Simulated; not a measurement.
# VN, r2SCAN +U with spin-orbit coupling: a self-consistent calculation at fixed positions

Program: an electronic-structure code (development build), plane waves with its own PAW datasets. The cell is a known structure type with other elements put in, at an estimated volume. It was generated, and needn't be a real material.

## Input

Lengths are in Å, energies in eV and positions fractional. Keys for the starting density, mixing and convergence are left out.

```yaml
crystal:
  lattice:
    - [0.0, 2.09994896, 2.09994896]
    - [2.09994896, 0.0, 2.09994896]
    - [2.09994896, 2.09994896, 0.0]
  atoms:
    - { symbol: V, position: [0.0, 0.0, 0.0] }
    - { symbol: "N", position: [0.5, 0.5, 0.5] }
kpoints:
  mp_grid: { grid: [7, 7, 7], shift: [0.0, 0.0, 0.0] }
magnetization:
  noncollinear: true
  spin_orbit: true
scf:
  occupations: { method: gaussian, width: 0.0127 }
hamiltonian:
  pseudopotentials: { kind: paw_fr }
  xc: r2scan
  hubbard:
    projectors: all-electron-ortho-atomic
    sites: [{ species: V, l: d, u_eff: 6.03 }]
basis:
  ecutwfc: 500
```

## Result

- Free energy: -3297.6615 eV per cell, -1648.8308 eV per atom (its zero depends on the PAW datasets)
- Energy extrapolated to zero smearing: -3297.6615 eV per cell
- Valence electrons: 18
- k-points at the start of the run: 172 (the crystal's symmetry wasn't imposed)
- Spin: spinor wavefunctions, with every site's spin moment under 0.01 μB

Electrons near each atom are the smooth valence density's integral over a sphere (radii in Å: V 1.40, N 1.02). The spheres may overlap, only waves up to 11 Å⁻¹ are summed, and the values aren't ionic charges.

| Atom | Electrons |
|---|---|
| V 1 | 12.70 |
| N 2 | 5.16 |

Eigenvalues of the Hubbard occupation matrices (spin and orbital together):

- V 1 3d: 0.12 0.12 0.12 0.12 0.25 0.25 0.26 0.26 0.96 0.96

Long-wave Fourier components of the smooth valence density, as its integral over the cell times exp(-iG·r), in electrons:

| h k l | d, Å | Re | Im |
|---|---|---|---|
| 0 0 1 | 2.425 | 4.10 | 0.00 |
| 0 1 0 | 2.425 | 4.10 | 0.00 |
| 1 0 0 | 2.425 | 4.10 | 0.00 |
| 1 1 1 | 2.425 | 4.10 | 0.00 |
| 0 1 1 | 2.100 | 8.33 | 0.00 |
| 1 0 1 | 2.100 | 8.35 | 0.00 |
| 1 1 0 | 2.100 | 8.33 | 0.00 |
| 0 1 -1 | 1.485 | 4.67 | 0.00 |
| 1 0 -1 | 1.485 | 4.67 | 0.00 |
| 1 1 2 | 1.485 | 4.67 | 0.00 |
| 1 2 1 | 1.485 | 4.67 | 0.00 |
| 1 -1 0 | 1.485 | 4.67 | 0.00 |
| 2 1 1 | 1.485 | 4.67 | 0.00 |
| 0 1 2 | 1.266 | 2.04 | 0.00 |

A later search on this cell and these settings reached a state 803 meV per atom lower, so the state above isn't the ground state.
